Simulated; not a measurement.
# Na2Au2O4, r2SCAN: a self-consistent calculation at fixed positions

Program: an electronic-structure code (development build), plane waves with its own PAW datasets. The cell is strained, with displaced atoms. It was generated, and needn't be a real material.

## Input

Lengths are in Å, energies in eV and positions fractional. Keys for the starting density, mixing and convergence are left out.

```yaml
crystal:
  lattice:
    - [3.868194, -0.026328, 0.028577]
    - [1.972529, -5.675007, 0.064043]
    - [-0.041704, 0.049741, -5.554727]
  atoms:
    - { symbol: Na, position: [0.301267, 0.357229, 0.763429] }
    - { symbol: Na, position: [0.690716, 0.642302, 0.217699] }
    - { symbol: Au, position: [0.990314, 0.044717, 0.736621] }
    - { symbol: Au, position: [0.005631, 0.976941, 0.266185] }
    - { symbol: O, position: [0.176289, 0.756103, 0.009742] }
    - { symbol: O, position: [0.907797, 0.220093, 0.52355] }
    - { symbol: O, position: [0.780248, 0.271252, 0.968773] }
    - { symbol: O, position: [0.210202, 0.762069, 0.486103] }
kpoints:
  mp_grid: { grid: [5, 3, 3], shift: [0.5, 0.0, 0.0] }
magnetization:
  spin_polarized: false
scf:
  occupations: { method: gaussian, width: 0.1391 }
  lower_state_search: "off"
hamiltonian:
  pseudopotentials: { kind: paw }
  xc: r2scan
basis:
  ecutwfc: 500
```

## Result

- Free energy: -31568.0491 eV per cell, -3946.0061 eV per atom (its zero depends on the PAW datasets)
- Energy extrapolated to zero smearing: -31568.0491 eV per cell
- Valence electrons: 80
- k-points at the start of the run: 23
- Spin: not polarised

Electrons near each atom are the smooth valence density's integral over a sphere (radii in Å: Na 1.40, Au 1.40, O 0.95). The spheres may overlap, only waves up to 11 Å⁻¹ are summed, and the values aren't ionic charges.

| Atom | Electrons |
|---|---|
| Na 1 | 8.56 |
| Na 2 | 8.45 |
| Au 3 | 19.52 |
| Au 4 | 18.74 |
| O 5 | 5.70 |
| O 6 | 6.27 |
| O 7 | 5.72 |
| O 8 | 5.79 |

Long-wave Fourier components of the smooth valence density, as the integral over the cell of the density times exp(-iG·r), in electrons:

| h k l | d, Å | Re | Im |
|---|---|---|---|
| 0 1 0 | 5.661 | 22.5 | -1.96 |
| 0 0 1 | 5.554 | -0.60 | 1.24 |
| 0 1 -1 | 4.000 | -25.5 | 1.30 |
| 0 1 1 | 3.930 | 14.0 | 0.31 |
| 1 1 0 | 3.675 | 36.5 | -3.90 |
| 1 0 0 | 3.645 | 30.1 | -1.43 |
| 1 1 -1 | 3.093 | 4.19 | 2.21 |
| 1 0 -1 | 3.059 | -14.3 | 2.12 |
| 1 1 1 | 3.037 | -8.83 | 2.34 |
| 1 0 1 | 3.036 | 4.63 | 3.65 |
| 0 2 0 | 2.830 | 0.20 | -2.19 |
| 0 0 2 | 2.777 | -17.0 | -0.44 |
| 1 2 0 | 2.719 | 25.7 | -1.20 |
| 1 -1 0 | 2.683 | 18.8 | 2.68 |

This state isn't known to be the ground state.
